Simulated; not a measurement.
# Mn2Ir2, HSE06: a self-consistent calculation at fixed positions

Program: an electronic-structure code (development build), plane waves with its own PAW datasets. The cell is strained, with displaced atoms. It was generated, and needn't be a real material.

## Input

Lengths are in Å, energies in eV and positions fractional. Keys for the starting density, mixing and convergence are left out.

```yaml
crystal:
  lattice:
    - [3.77189, -0.051464, -0.089509]
    - [-0.051464, 3.816307, 0.057894]
    - [-0.084587, 0.05471, 3.527793]
  atoms:
    - { symbol: Mn, position: [0.002239, 0.452164, 0.498981], spin: 4.5 }
    - { symbol: Mn, position: [0.529427, 0.962391, 0.459206], spin: 4.5 }
    - { symbol: Ir, position: [0.059645, 0.984642, 0.974284], spin: 1.0 }
    - { symbol: Ir, position: [0.499665, 0.591796, 0.952348], spin: 1.0 }
kpoints:
  mp_grid: { grid: [5, 5, 5], shift: [0, 0, 0] }
magnetization:
  spin_polarized: true
scf:
  occupations: { method: fermi_dirac, width: 0.0432 }
hamiltonian:
  pseudopotentials: { kind: paw }
  xc: hse06
basis:
  ecutwfc: 420
```

## Result

- Free energy: -31668.4378 eV per cell, -7917.1094 eV per atom (its zero depends on the PAW datasets)
- Energy extrapolated to zero smearing: -31668.4333 eV per cell
- Valence electrons: 64
- k-points at the start of the run: 63
- Spin: collinear
- Total spin moment of the cell: about 0.1 μB

Electrons near each atom are the smooth valence density's integral over a sphere (radii in Å: Mn 1.40, Ir 1.40). The spheres may overlap, only waves up to 11 Å⁻¹ are summed, and the values aren't ionic charges. The spin moments are the program's own, from other spheres that don't overlap.

| Atom | Electrons | Spin moment, μB |
|---|---|---|
| Mn 1 | 14.91 | -3.70 |
| Mn 2 | 15.38 | 3.40 |
| Ir 3 | 16.67 | 0.11 |
| Ir 4 | 16.81 | 0.10 |

Long-wave Fourier components of the smooth valence density, as its integral over the cell times exp(-iG·r), in electrons:

| h k l | d, Å | Re | Im |
|---|---|---|---|
| 0 1 0 | 3.814 | 2.12 | 7.05 |
| 1 0 0 | 3.768 | -0.67 | -2.43 |
| 0 0 1 | 3.524 | -0.08 | 2.29 |
| 1 -1 0 | 2.716 | -2.61 | 7.89 |
| 1 1 0 | 2.646 | -3.03 | -10.4 |
| 1 0 -1 | 2.636 | -1.74 | -5.77 |
| 0 1 1 | 2.627 | 0.72 | 2.92 |
| 0 1 -1 | 2.551 | 2.57 | 8.74 |
| 1 0 1 | 2.515 | 0.19 | -3.42 |
| 1 -1 -1 | 2.211 | 26.1 | -9.89 |
| 1 1 -1 | 2.129 | 25.2 | -6.94 |
| 1 1 1 | 2.103 | 27.1 | 2.26 |
| 1 -1 1 | 2.096 | 24.9 | -0.81 |
| 0 2 0 | 1.907 | 19.3 | 3.56 |

This state isn't known to be the ground state.
